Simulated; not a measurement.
# TbIrO6Ba2, a composed functional: a self-consistent calculation at fixed positions

Program: an electronic-structure code (development build), plane waves with its own PAW datasets. The cell is disordered. It was generated, and needn't be a real material. It carries a charge of -1 e.

## Input

Lengths are in Å, energies in eV and positions fractional. Keys for the starting density, mixing and convergence are left out.

```yaml
crystal:
  lattice:
    - [6.370978, -0.212614, -1.093133]
    - [0.134918, 4.613319, -0.072756]
    - [0.377924, -0.724247, 5.389602]
  atoms:
    - { symbol: Tb, position: [0.637149, 0.842184, 0.0848] }
    - { symbol: Ir, position: [0.920983, 0.597302, 0.543444] }
    - { symbol: O, position: [0.685217, 0.383465, 0.272608] }
    - { symbol: O, position: [0.116934, 0.80442, 0.861395] }
    - { symbol: O, position: [0.751048, 0.989428, 0.530251] }
    - { symbol: O, position: [0.531087, 0.507063, 0.504768] }
    - { symbol: O, position: [0.701049, 0.324413, 0.678557] }
    - { symbol: O, position: [0.225294, 0.495014, 0.436973] }
    - { symbol: Ba, position: [0.357574, 0.020304, 0.577756] }
    - { symbol: Ba, position: [0.009051, 0.330608, 0.019613] }
kpoints:
  mp_grid: { grid: [3, 4, 4], shift: [0.5, 0.0, 0.5] }
magnetization:
  spin_polarized: false
scf:
  occupations: { method: fermi_dirac }
  lower_state_search: standard
hamiltonian:
  pseudopotentials: { kind: paw }
  xc: { exchange: r2scan, correlation: pbesol }
total_charge: -1
basis:
  ecutwfc: 500
```

## Result

- Free energy: -37273.2808 eV per cell, -3727.3281 eV per atom (its zero depends on the PAW datasets)
- Energy extrapolated to zero smearing: -37273.1364 eV per cell
- Valence electrons: 93
- k-points at the start of the run: 24
- Spin: not polarised

Electrons near each atom are the smooth valence density's integral over a sphere (radii in Å: Tb 1.40, Ir 1.40, O 0.95, Ba 1.40). The spheres may overlap, only waves up to 11 Å⁻¹ are summed, and the values aren't ionic charges.

| Atom | Electrons |
|---|---|
| Tb 1 | 16.85 |
| Ir 2 | 16.08 |
| O 3 | 5.68 |
| O 4 | 5.67 |
| O 5 | 5.65 |
| O 6 | 5.56 |
| O 7 | 5.64 |
| O 8 | 5.66 |
| Ba 9 | 7.57 |
| Ba 10 | 7.59 |

Long-wave Fourier components of the smooth valence density, as the integral over the cell of the density times exp(-iG·r), in electrons:

| h k l | d, Å | Re | Im |
|---|---|---|---|
| 1 0 0 | 6.438 | 1.04 | 21.1 |
| 0 0 1 | 5.368 | -15.1 | 0.99 |
| 0 1 0 | 4.566 | -9.70 | 11.2 |
| 1 0 -1 | 4.332 | -8.41 | -7.87 |
| 1 0 1 | 3.941 | 3.23 | 8.88 |
| 0 1 -1 | 3.762 | 15.8 | 2.43 |
| 1 -1 0 | 3.752 | -8.74 | -1.05 |
| 1 1 0 | 3.697 | -13.5 | 0.67 |
| 1 1 -1 | 3.328 | -0.80 | -15.4 |
| 0 1 1 | 3.250 | 15.9 | 6.38 |
| 2 0 0 | 3.219 | -4.33 | -13.8 |
| 1 -1 1 | 3.174 | 16.8 | 10.0 |
| 1 -1 -1 | 2.985 | -9.18 | 20.7 |
| 2 0 -1 | 2.885 | 10.9 | -22.0 |

This state isn't known to be the ground state. Spin polarisation was switched off, and a magnetic state may lie much lower.
